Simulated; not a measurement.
# La2Sb2B2, a composed functional: a self-consistent calculation at fixed positions

Program: an electronic-structure code (development build), plane waves with its own PAW datasets. The cell is a known structure type with other elements put in, then strained and with its atoms displaced. It was generated, and needn't be a real material.

## Input

Lengths are in Å, energies in eV and positions fractional. Keys for the starting density, mixing and convergence are left out.

```yaml
crystal:
  lattice:
    - [3.852536, 0.024372, -0.038322]
    - [0.024372, 3.990123, 0.041671]
    - [-0.078111, 0.084938, 7.93022]
  atoms:
    - { symbol: La, position: [0.014178, 0.490831, 0.287042] }
    - { symbol: La, position: [0.474428, 0.013719, 0.705854] }
    - { symbol: Sb, position: [0.968468, 0.990811, 0.002818] }
    - { symbol: Sb, position: [0.550175, 0.501932, 0.988413] }
    - { symbol: B, position: [0.005436, 0.499181, 0.656104] }
    - { symbol: B, position: [0.493465, 0.956716, 0.357631] }
kpoints:
  mp_grid: { grid: [5, 5, 3], shift: [0.5, 0.0, 0.5] }
magnetization:
  spin_polarized: false
scf:
  occupations: { method: fermi_dirac, width: 0.0131 }
  lower_state_search: "off"
hamiltonian:
  pseudopotentials: { kind: paw }
  xc: { exchange: r2scan, correlation: pbesol }
basis:
  ecutwfc: 500
```

## Result

- Free energy: -25876.5522 eV per cell, -4312.7587 eV per atom (its zero depends on the PAW datasets)
- Energy extrapolated to zero smearing: -25876.5510 eV per cell
- Valence electrons: 58
- k-points at the start of the run: 38
- Spin: not polarised

Electrons near each atom are the smooth valence density's integral over a sphere (radii in Å: La 1.40, Sb 1.40, B 1.15). The spheres may overlap, only waves up to 11 Å⁻¹ are summed, and the values aren't ionic charges.

| Atom | Electrons |
|---|---|
| La 1 | 8.42 |
| La 2 | 8.45 |
| Sb 3 | 13.61 |
| Sb 4 | 13.61 |
| B 5 | 2.36 |
| B 6 | 2.36 |

Long-wave Fourier components of the smooth valence density, as its integral over the cell times exp(-iG·r), in electrons:

| h k l | d, Å | Re | Im |
|---|---|---|---|
| 0 0 1 | 7.928 | 19.4 | 0.79 |
| 0 1 0 | 3.989 | -0.07 | 0.42 |
| 0 0 2 | 3.964 | 9.83 | 0.80 |
| 1 0 0 | 3.852 | 0.34 | 3.80 |
| 0 1 1 | 3.594 | 0.23 | 7.17 |
| 0 1 -1 | 3.533 | -0.81 | -5.78 |
| 1 0 -1 | 3.492 | 0.49 | 13.4 |
| 1 0 1 | 3.438 | 0.80 | -2.39 |
| 0 1 2 | 2.842 | 0.04 | -1.73 |
| 1 0 -2 | 2.790 | 0.40 | 5.34 |
| 1 1 0 | 2.789 | 7.02 | -1.06 |
| 0 1 -2 | 2.782 | 0.81 | 3.55 |
| 1 -1 0 | 2.753 | 7.39 | -1.34 |
| 1 0 2 | 2.735 | -0.47 | 4.48 |

This state isn't known to be the ground state.
